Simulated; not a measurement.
# Cu2Al2Br8, a composed functional: a self-consistent calculation at fixed positions

Program: an electronic-structure code (development build), plane waves with its own PAW datasets. The cell is a crystal's, with a point defect. It was generated, and needn't be a real material.

## Input

Lengths are in Å, energies in eV and positions fractional. Keys for the starting density, mixing and convergence are left out.

```yaml
crystal:
  lattice:
    - [5.745695, -0.01013, -0.000967]
    - [-0.01013, 5.930598, -0.051551]
    - [-0.00179, -0.095371, 10.561764]
  atoms:
    - { symbol: Cu, position: [0.499954, 0.490167, 0.486434] }
    - { symbol: Cu, position: [0.507791, 0.495437, 0.008349] }
    - { symbol: Al, position: [0.547779, 0.984274, 0.256538] }
    - { symbol: Br, position: [0.020274, 0.53141, 0.716643] }
    - { symbol: Br, position: [0.754354, 0.214985, 0.402318] }
    - { symbol: Al, position: [0.240414, 0.203526, 0.6447] }
    - { symbol: Br, position: [0.289239, 0.745106, 0.397201] }
    - { symbol: Br, position: [0.730942, 0.746264, 0.623072] }
    - { symbol: Br, position: [0.750672, 0.754359, 0.125939] }
    - { symbol: Br, position: [0.211788, 0.709874, 0.885171] }
    - { symbol: Br, position: [0.295713, 0.223186, 0.123269] }
    - { symbol: Br, position: [0.784146, 0.217403, 0.877884] }
kpoints:
  mp_grid: { grid: [3, 3, 2], shift: [0.0, 0.0, 0.5] }
magnetization:
  spin_polarized: false
scf:
  occupations: { method: fermi_dirac, width: 0.0197 }
  lower_state_search: "off"
hamiltonian:
  pseudopotentials: { kind: paw }
  xc:
    exchange: { pbe: { weight: 1.0, kappa: 1.253, mu: 0.2598 } }
    correlation: pbesol
basis:
  ecutwfc: 420
```

## Result

- Free energy: -36938.5361 eV per cell, -3078.2113 eV per atom (its zero depends on the PAW datasets)
- Energy extrapolated to zero smearing: -36938.5359 eV per cell
- Valence electrons: 100
- k-points at the start of the run: 9
- Spin: not polarised

Electrons near each atom are the smooth valence density's integral over a sphere (radii in Å: Cu 1.40, Al 1.40, Br 1.40). The spheres may overlap, only waves up to 11 Å⁻¹ are summed, and the values aren't ionic charges.

| Atom | Electrons |
|---|---|
| Cu 1 | 18.69 |
| Cu 2 | 18.41 |
| Al 3 | 2.16 |
| Br 4 | 6.34 |
| Br 5 | 6.17 |
| Al 6 | 1.71 |
| Br 7 | 6.25 |
| Br 8 | 6.18 |
| Br 9 | 6.20 |
| Br 10 | 6.14 |
| Br 11 | 6.13 |
| Br 12 | 6.09 |

Long-wave Fourier components of the smooth valence density, as the integral over the cell of the density times exp(-iG·r), in electrons:

| h k l | d, Å | Re | Im |
|---|---|---|---|
| 0 0 1 | 10.560 | 0.79 | -0.15 |
| 0 1 0 | 5.930 | -36.2 | 3.54 |
| 1 0 0 | 5.746 | -32.1 | 4.91 |
| 0 0 2 | 5.280 | 31.7 | 2.39 |
| 0 1 -1 | 5.210 | 3.29 | 2.55 |
| 0 1 1 | 5.132 | -2.29 | -7.51 |
| 1 0 -1 | 5.048 | 2.46 | -13.2 |
| 1 0 1 | 5.046 | -0.43 | 9.57 |
| 1 -1 0 | 4.134 | 24.0 | 0.41 |
| 1 1 0 | 4.119 | 30.2 | 3.91 |
| 0 1 -2 | 3.979 | -32.6 | -2.19 |
| 0 1 2 | 3.909 | -25.0 | -1.69 |
| 1 0 -2 | 3.889 | -37.4 | 1.12 |
| 1 0 2 | 3.887 | -31.8 | 0.93 |

This state isn't known to be the ground state.
